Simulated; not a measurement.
# F11Bi2Ag, a composed functional: a self-consistent calculation at fixed positions

Program: an electronic-structure code (development build), plane waves with its own PAW datasets. The cell is a crystal's, with a point defect. It was generated, and needn't be a real material.

## Input

Lengths are in Å, energies in eV and positions fractional. Keys for the starting density, mixing and convergence are left out.

```yaml
crystal:
  lattice:
    - [5.306412, -0.052948, -0.057506]
    - [2.33922, 5.025835, -0.024023]
    - [0.05125, 2.289391, 8.85901]
  atoms:
    - { symbol: F, position: [0.323948, 0.233403, 0.218906] }
    - { symbol: F, position: [0.676766, 0.740557, 0.77753] }
    - { symbol: F, position: [0.135761, 0.786054, 0.283468] }
    - { symbol: F, position: [0.681502, 0.761659, 0.133284] }
    - { symbol: F, position: [0.314813, 0.226347, 0.876885] }
    - { symbol: F, position: [0.780942, 0.231318, 0.367928] }
    - { symbol: F, position: [0.227951, 0.763867, 0.639401] }
    - { symbol: Bi, position: [0.732019, 0.032041, 0.224449] }
    - { symbol: Bi, position: [0.27112, 0.952522, 0.765165] }
    - { symbol: F, position: [0.672125, 0.76947, 0.425693] }
    - { symbol: F, position: [0.322724, 0.214286, 0.572478] }
    - { symbol: F, position: [0.793737, 0.248631, 0.051301] }
    - { symbol: F, position: [0.210013, 0.752739, 0.951652] }
    - { symbol: Ag, position: [0.49005, 0.503669, 0.498479] }
kpoints:
  mp_grid: { grid: [4, 4, 2], shift: [0.0, 0.0, 0.5] }
magnetization:
  spin_polarized: false
scf:
  occupations: { method: fermi_dirac }
  lower_state_search: "off"
hamiltonian:
  pseudopotentials: { kind: paw }
  xc:
    exchange: { pbe: { weight: 1.0, kappa: 0.766, mu: 0.2021 } }
    correlation: pbe
basis:
  ecutwfc: 420
```

## Result

- Free energy: -41169.8971 eV per cell, -2940.7069 eV per atom (its zero depends on the PAW datasets)
- Energy extrapolated to zero smearing: -41169.8637 eV per cell
- Valence electrons: 126
- k-points at the start of the run: 16
- Spin: not polarised

Electrons near each atom are the smooth valence density's integral over a sphere (radii in Å: F 0.96, Bi 1.40, Ag 1.40). The spheres may overlap, only waves up to 11 Å⁻¹ are summed, and the values aren't ionic charges.

| Atom | Electrons |
|---|---|
| F 1 | 6.67 |
| F 2 | 6.70 |
| F 3 | 6.69 |
| F 4 | 6.67 |
| F 5 | 6.60 |
| F 6 | 6.72 |
| F 7 | 6.83 |
| Bi 8 | 13.46 |
| Bi 9 | 13.55 |
| F 10 | 6.69 |
| F 11 | 6.67 |
| F 12 | 6.72 |
| F 13 | 6.68 |
| Ag 14 | 17.90 |

Long-wave Fourier components of the smooth valence density, as its integral over the cell times exp(-iG·r), in electrons:

| h k l | d, Å | Re | Im |
|---|---|---|---|
| 0 0 1 | 8.858 | -12.0 | -7.14 |
| 0 1 0 | 4.888 | 12.2 | 7.94 |
| 0 1 1 | 4.821 | 5.98 | -3.93 |
| 1 0 0 | 4.803 | -25.5 | -6.05 |
| 1 1 0 | 4.519 | 12.7 | 0.97 |
| 1 0 -1 | 4.437 | -14.6 | 6.16 |
| 0 0 2 | 4.429 | -6.61 | 1.39 |
| 1 1 1 | 4.247 | 9.85 | -4.58 |
| 1 0 1 | 4.035 | 45.5 | -2.12 |
| 0 1 -1 | 3.888 | 24.6 | 0.05 |
| 1 1 -1 | 3.836 | -32.4 | 3.78 |
| 0 1 2 | 3.788 | -32.7 | -8.38 |
| 1 0 -2 | 3.456 | -11.0 | 1.25 |
| 1 1 2 | 3.382 | 21.0 | 1.34 |

This state isn't known to be the ground state.
